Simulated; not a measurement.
# CdCo3NTlAlF4, a composed functional: a self-consistent calculation at fixed positions

Program: an electronic-structure code (development build), plane waves with its own PAW datasets. The cell is a stack of two films. It was generated, and needn't be a real material.

## Input

Lengths are in Å, energies in eV and positions fractional. Keys for the starting density, mixing and convergence are left out.

```yaml
crystal:
  lattice:
    - [3.804305, -0.00407, 0.003991]
    - [0.00407, -3.779266, 0.005816]
    - [0.011804, -0.017201, 11.183695]
  atoms:
    - { symbol: Cd, position: [0.293353, 0.983838, 0.091247] }
    - { symbol: Co, position: [0.304358, 0.487047, 0.274166], spin: 3.0 }
    - { symbol: Co, position: [0.814322, 0.482188, 0.090813], spin: 3.0 }
    - { symbol: Co, position: [0.795879, 0.989846, 0.267353], spin: 3.0 }
    - { symbol: "N", position: [0.823207, 0.474281, 0.266245] }
    - { symbol: Tl, position: [0.894734, 0.477909, 0.608716] }
    - { symbol: Al, position: [0.392489, 0.969355, 0.89264] }
    - { symbol: F, position: [0.380045, 0.47794, 0.887034] }
    - { symbol: F, position: [0.863814, 0.967478, 0.883016] }
    - { symbol: F, position: [0.356209, 0.963135, 0.486788] }
    - { symbol: F, position: [0.377444, 0.970912, 0.741746] }
kpoints:
  mp_grid: { grid: [5, 5, 2], shift: [0.0, 0.5, 0.5] }
magnetization:
  spin_polarized: true
scf:
  occupations: { method: fermi_dirac }
hamiltonian:
  pseudopotentials: { kind: paw }
  xc: { exchange: r2scan, correlation: pbe }
basis:
  ecutwfc: 500
```

## Result

- Free energy: -39283.0516 eV per cell, -3571.1865 eV per atom (its zero depends on the PAW datasets)
- Energy extrapolated to zero smearing: -39283.0168 eV per cell
- Valence electrons: 120
- k-points at the start of the run: 25
- Spin: collinear
- Total spin moment of the cell: about 5.7 μB

Electrons near each atom are the smooth valence density's integral over a sphere (radii in Å: Cd 1.40, Co 1.39, N 1.02, Tl 1.40, Al 1.40, F 0.96). The spheres may overlap, only waves up to 11 Å⁻¹ are summed, and the values aren't ionic charges. The spin moments are the program's own, from other spheres that don't overlap.

| Atom | Electrons | Spin moment, μB |
|---|---|---|
| Cd 1 | 19.18 | 0.00 |
| Co 2 | 16.87 | 1.78 |
| Co 3 | 16.50 | 1.75 |
| Co 4 | 16.98 | 1.73 |
| N 5 | 5.11 | 0.07 |
| Tl 6 | 11.08 | 0.00 |
| Al 7 | 4.16 | 0.01 |
| F 8 | 6.82 | 0.00 |
| F 9 | 6.82 | 0.01 |
| F 10 | 6.64 | 0.04 |
| F 11 | 6.83 | 0.00 |

Long-wave Fourier components of the smooth valence density, as its integral over the cell times exp(-iG·r), in electrons:

| h k l | d, Å | Re | Im |
|---|---|---|---|
| 0 0 1 | 11.184 | 20.9 | -32.2 |
| 0 0 2 | 5.592 | -16.3 | -16.4 |
| 1 0 0 | 3.804 | -0.34 | -2.37 |
| 0 1 0 | 3.779 | 2.18 | 1.05 |
| 0 0 3 | 3.728 | -0.94 | 11.0 |
| 1 0 1 | 3.604 | 2.43 | -2.86 |
| 1 0 -1 | 3.599 | -3.95 | 1.68 |
| 0 1 1 | 3.584 | 1.22 | 3.67 |
| 0 1 -1 | 3.577 | 4.15 | -3.72 |
| 1 0 2 | 3.148 | 4.37 | -12.0 |
| 1 0 -2 | 3.142 | -2.59 | 3.80 |
| 0 1 2 | 3.136 | 0.55 | 5.93 |
| 0 1 -2 | 3.127 | 3.19 | -4.23 |
| 0 0 4 | 2.796 | 1.55 | -28.9 |

This state isn't known to be the ground state.
